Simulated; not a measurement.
# FeO3Ba, PBE with spin-orbit coupling: a self-consistent calculation at fixed positions

Program: an electronic-structure code (development build), plane waves with its own PAW datasets. The cell is strained, with displaced atoms. It was generated, and needn't be a real material.

## Input

Lengths are in Å, energies in eV and positions fractional. Keys for the starting density, mixing and convergence are left out.

```yaml
crystal:
  lattice:
    - [3.984605, 0.007274, -0.052565]
    - [0.007274, 3.914769, -0.002462]
    - [-0.052565, -0.002462, 3.897846]
  atoms:
    - { symbol: Fe, position: [0.51444, 0.52569, 0.471526], spin: 4, spin_axis: [-0.01348, -0.00063, 0.99991] }
    - { symbol: O, position: [0.508324, 0.53297, 0.022512] }
    - { symbol: O, position: [0.952686, 0.48685, 0.524922] }
    - { symbol: O, position: [0.52324, 0.973365, 0.492688] }
    - { symbol: Ba, position: [0.000714, 0.048064, 0.954055] }
kpoints:
  mp_grid: { grid: [5, 5, 5], shift: [0.5, 0.0, 0.0] }
magnetization:
  noncollinear: true
  spin_orbit: true
scf:
  occupations: { method: fermi_dirac }
hamiltonian:
  pseudopotentials: { kind: paw_fr }
  xc: pbe
basis:
  ecutwfc: 420
```

## Result

- Free energy: -12138.7401 eV per cell, -2427.7480 eV per atom (its zero depends on the PAW datasets)
- Energy extrapolated to zero smearing: -12138.7078 eV per cell
- Valence electrons: 44
- k-points at the start of the run: 125
- Spin: spinor wavefunctions
- Total spin moment of the cell: about (3.0, -1.1, 0.8) μB

Electrons near each atom are the smooth valence density's integral over a sphere (radii in Å: Fe 1.40, O 0.95, Ba 1.40). The spheres may overlap, only waves up to 11 Å⁻¹ are summed, and the values aren't ionic charges. The spin moments are the program's own, under a smooth weight round each atom that overlaps its neighbours', so an atom can show some of a neighbour's spin and they needn't add up to the total.

| Atom | Electrons | Spin moment (x, y, z), μB |
|---|---|---|
| Fe 1 | 17.06 | 2.33, -0.88, 0.60 |
| O 2 | 5.69 | 0.42, -0.16, 0.11 |
| O 3 | 5.71 | 0.40, -0.15, 0.10 |
| O 4 | 5.69 | 0.40, -0.15, 0.10 |
| Ba 5 | 7.51 | 0.02, -0.01, 0.01 |

Long-wave Fourier components of the smooth valence density, as the integral over the cell of the density times exp(-iG·r), in electrons:

| h k l | d, Å | Re | Im |
|---|---|---|---|
| 1 0 0 | 3.983 | -12.7 | 3.68 |
| 0 1 0 | 3.915 | -12.6 | 2.00 |
| 0 0 1 | 3.897 | -12.6 | -0.97 |
| 1 0 -1 | 2.824 | 9.43 | -6.91 |
| 1 1 0 | 2.797 | 9.16 | -6.42 |
| 1 -1 0 | 2.787 | 9.52 | 2.69 |
| 0 1 -1 | 2.763 | 8.19 | -4.47 |
| 0 1 1 | 2.760 | 9.69 | 0.39 |
| 1 0 1 | 2.749 | 9.24 | 1.54 |
| 1 1 -1 | 2.294 | 3.11 | 4.36 |
| 1 -1 -1 | 2.286 | 2.48 | 2.14 |
| 1 1 1 | 2.252 | 2.54 | 0.31 |
| 1 -1 1 | 2.248 | 2.77 | -2.11 |
| 2 0 0 | 1.992 | 17.4 | -0.98 |

This state isn't known to be the ground state.
